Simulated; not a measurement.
# Y6N3, a composed functional: a self-consistent calculation at fixed positions

Program: an electronic-structure code (development build), plane waves with its own PAW datasets. The cell is a known structure type with other elements put in, at an estimated volume. It was generated, and needn't be a real material.

## Input

Lengths are in Å, energies in eV and positions fractional. Keys for the starting density, mixing and convergence are left out.

```yaml
crystal:
  lattice:
    - [5.971533, 0.0, 0.0]
    - [-2.985767, 5.1715, 0.0]
    - [0.0, 0.0, 5.50308]
  atoms:
    - { symbol: "Y", position: [0.0, 0.3333, 0.25] }
    - { symbol: "Y", position: [0.6667, 0.6667, 0.25] }
    - { symbol: "Y", position: [0.3333, 0.0, 0.25] }
    - { symbol: "Y", position: [0.6667, 0.0, 0.75] }
    - { symbol: "Y", position: [0.3333, 0.3333, 0.75] }
    - { symbol: "Y", position: [0.0, 0.6667, 0.75] }
    - { symbol: "N", position: [0.0, 0.0, 0.0] }
    - { symbol: "N", position: [0.3333, 0.6667, 0.0] }
    - { symbol: "N", position: [0.6667, 0.3333, 0.5] }
kpoints:
  mp_grid: { grid: [4, 4, 3], shift: [0.0, 0.0, 0.0] }
magnetization:
  spin_polarized: false
scf:
  occupations: { method: fermi_dirac }
  lower_state_search: "off"
hamiltonian:
  pseudopotentials: { kind: paw }
  xc: { exchange: { b88: 0.43, rpbe: 0.57 }, correlation: pbesol }
basis:
  ecutwfc: 420
```

## Result

- Free energy: -24361.8279 eV per cell, -2706.8698 eV per atom (its zero depends on the PAW datasets)
- Energy extrapolated to zero smearing: -24361.7026 eV per cell
- Valence electrons: 81
- k-points at the start of the run: 17
- Spin: not polarised

Electrons near each atom are the smooth valence density's integral over a sphere (radii in Å: Y 1.40, N 1.02). The spheres may overlap, only waves up to 11 Å⁻¹ are summed, and the values aren't ionic charges.

| Atom | Electrons |
|---|---|
| Y 1 | 9.08 |
| Y 2 | 9.08 |
| Y 3 | 9.08 |
| Y 4 | 9.08 |
| Y 5 | 9.08 |
| Y 6 | 9.08 |
| N 7 | 4.84 |
| N 8 | 4.84 |
| N 9 | 4.85 |

Long-wave Fourier components of the smooth valence density, as its integral over the cell times exp(-iG·r), in electrons:

| h k l | d, Å | Re | Im |
|---|---|---|---|
| 0 0 1 | 5.503 | 4.48 | 0.00 |
| 1 -1 0 | 5.171 | 0.02 | 0.03 |
| 0 1 0 | 5.171 | 0.03 | 0.03 |
| 1 0 0 | 5.171 | 0.03 | -0.03 |
| 1 -1 1 | 3.769 | 4.00 | 6.93 |
| 1 -1 -1 | 3.769 | 4.00 | 6.93 |
| 0 1 1 | 3.769 | 4.00 | 6.93 |
| 0 1 -1 | 3.769 | 4.00 | 6.93 |
| 1 0 1 | 3.769 | 4.00 | -6.93 |
| 1 0 -1 | 3.769 | 4.00 | -6.93 |
| 1 -2 0 | 2.986 | -5.09 | 0.00 |
| 2 -1 0 | 2.986 | -5.09 | 0.00 |
| 1 1 0 | 2.986 | -5.09 | 0.00 |
| 0 0 2 | 2.752 | -18.5 | 0.00 |

This state isn't known to be the ground state.
